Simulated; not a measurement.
# Cd2CuF8, r2SCAN: a self-consistent calculation at fixed positions

Program: an electronic-structure code (development build), plane waves with its own PAW datasets. The cell is a crystal's, with a point defect. It was generated, and needn't be a real material.

## Input

Lengths are in Å, energies in eV and positions fractional. Keys for the starting density, mixing and convergence are left out.

```yaml
crystal:
  lattice:
    - [-0.036826, 5.434001, 0.063261]
    - [5.418561, -0.036826, -0.088356]
    - [2.776437, 2.637322, -5.323075]
  atoms:
    - { symbol: Cd, position: [0.245275, 0.255627, 0.497143] }
    - { symbol: Cd, position: [0.751828, 0.751688, 0.50301] }
    - { symbol: Cu, position: [0.999539, 0.493526, 0.002277] }
    - { symbol: F, position: [0.810484, 0.311328, 0.746606] }
    - { symbol: F, position: [0.302669, 0.435919, 0.75411] }
    - { symbol: F, position: [0.444128, 0.948996, 0.749589] }
    - { symbol: F, position: [0.949507, 0.810026, 0.74044] }
    - { symbol: F, position: [0.69231, 0.556663, 0.254691] }
    - { symbol: F, position: [0.197146, 0.692592, 0.249474] }
    - { symbol: F, position: [0.050178, 0.193011, 0.256811] }
    - { symbol: F, position: [0.556198, 0.052788, 0.25265] }
kpoints:
  mp_grid: { grid: [4, 4, 4], shift: [0.0, 0.5, 0.0] }
magnetization:
  spin_polarized: false
scf:
  occupations: { method: fermi_dirac }
  lower_state_search: "off"
hamiltonian:
  pseudopotentials: { kind: paw }
  xc: r2scan
total_charge: 2
basis:
  ecutwfc: 500
```

## Result

- Free energy: -29644.2676 eV per cell, -2694.9334 eV per atom (its zero depends on the PAW datasets)
- Energy extrapolated to zero smearing: -29643.9657 eV per cell
- Valence electrons: 113
- k-points at the start of the run: 32
- Spin: not polarised

Electrons near each atom are the smooth valence density's integral over a sphere (radii in Å: Cd 1.40, Cu 1.40, F 0.96). The spheres may overlap, only waves up to 11 Å⁻¹ are summed, and the values aren't ionic charges.

| Atom | Electrons |
|---|---|
| Cd 1 | 18.27 |
| Cd 2 | 18.27 |
| Cu 3 | 18.36 |
| F 4 | 6.43 |
| F 5 | 6.55 |
| F 6 | 6.41 |
| F 7 | 6.59 |
| F 8 | 6.54 |
| F 9 | 6.42 |
| F 10 | 6.61 |
| F 11 | 6.41 |

Long-wave Fourier components of the smooth valence density, as its integral over the cell times exp(-iG·r), in electrons:

| h k l | d, Å | Re | Im |
|---|---|---|---|
| 0 0 1 | 5.307 | -18.1 | -0.23 |
| 0 1 1 | 4.888 | -16.3 | -0.39 |
| 1 0 0 | 4.881 | 17.4 | -0.09 |
| 1 0 1 | 4.792 | 15.0 | -0.28 |
| 0 1 0 | 4.763 | -16.6 | -0.99 |
| 1 -1 0 | 3.861 | 6.59 | 1.68 |
| 1 1 1 | 3.811 | 6.24 | -1.31 |
| 1 -1 -1 | 3.182 | -43.1 | -0.40 |
| 1 1 2 | 3.105 | -40.7 | 0.12 |
| 1 1 0 | 3.086 | -41.8 | -0.50 |
| 1 -1 1 | 3.066 | -40.6 | 0.34 |
| 0 1 2 | 3.007 | -12.7 | -0.28 |
| 1 0 -1 | 2.996 | 13.2 | -0.61 |
| 1 0 2 | 2.934 | 15.7 | -0.82 |

This state isn't known to be the ground state.
